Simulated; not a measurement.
# Se, PBE: a self-consistent calculation at fixed positions

Program: an electronic-structure code (development build), plane waves with its own PAW datasets. The system is an isolated atom, molecule or cluster in a periodic box.

## Input

Lengths are in Å, energies in eV and positions fractional. Keys for the starting density, mixing and convergence are left out.

```yaml
crystal:
  lattice:
    - [7.812427, 0.0, 0.0]
    - [0.0, 5.785765, 0.0]
    - [0.0, 0.0, 6.945406]
  atoms:
    - { symbol: Se, position: [0.678875, 0.57511, 0.966634] }
kpoints:
  mp_grid: { grid: [1, 1, 1], shift: [0.0, 0.0, 0.0] }
magnetization:
  spin_polarized: false
scf:
  occupations: { method: fermi_dirac }
  lower_state_search: "off"
hamiltonian:
  pseudopotentials: { kind: paw }
  xc: pbe
basis:
  ecutwfc: 420
```

## Result

- Free energy: -5465.8813 eV per cell, -5465.8813 eV per atom (its zero depends on the PAW datasets)
- Energy extrapolated to zero smearing: -5465.6907 eV per cell
- Valence electrons: 16
- k-points at the start of the run: 1
- Spin: not polarised

Electrons near each atom are the smooth valence density's integral over a sphere (radii in Å: Se 1.40). The spheres may overlap, only waves up to 11 Å⁻¹ are summed, and the values aren't ionic charges.

| Atom | Electrons |
|---|---|
| Se 1 | 14.46 |

Long-wave Fourier components of the smooth valence density, as its integral over the cell times exp(-iG·r), in electrons:

| h k l | d, Å | Re | Im |
|---|---|---|---|
| 1 0 0 | 7.812 | -6.44 | 13.4 |
| 0 0 1 | 6.945 | 14.3 | 3.05 |
| 0 1 0 | 5.786 | -12.6 | 6.43 |
| 1 0 1 | 5.191 | -8.38 | 10.9 |
| 1 0 -1 | 5.191 | -3.23 | 13.3 |
| 1 1 0 | 4.649 | -0.33 | -13.3 |
| 1 -1 0 | 4.649 | 10.6 | -8.07 |
| 0 1 1 | 4.445 | -12.6 | 3.39 |
| 0 1 -1 | 4.445 | -10.2 | 8.25 |
| 2 0 0 | 3.906 | -7.76 | -9.66 |
| 1 1 1 | 3.864 | 2.27 | -12.2 |
| 1 1 -1 | 3.864 | -2.88 | -12.0 |
| 1 -1 1 | 3.864 | 11.2 | -5.29 |
| 1 -1 -1 | 3.864 | 8.05 | -9.38 |

This state isn't known to be the ground state.
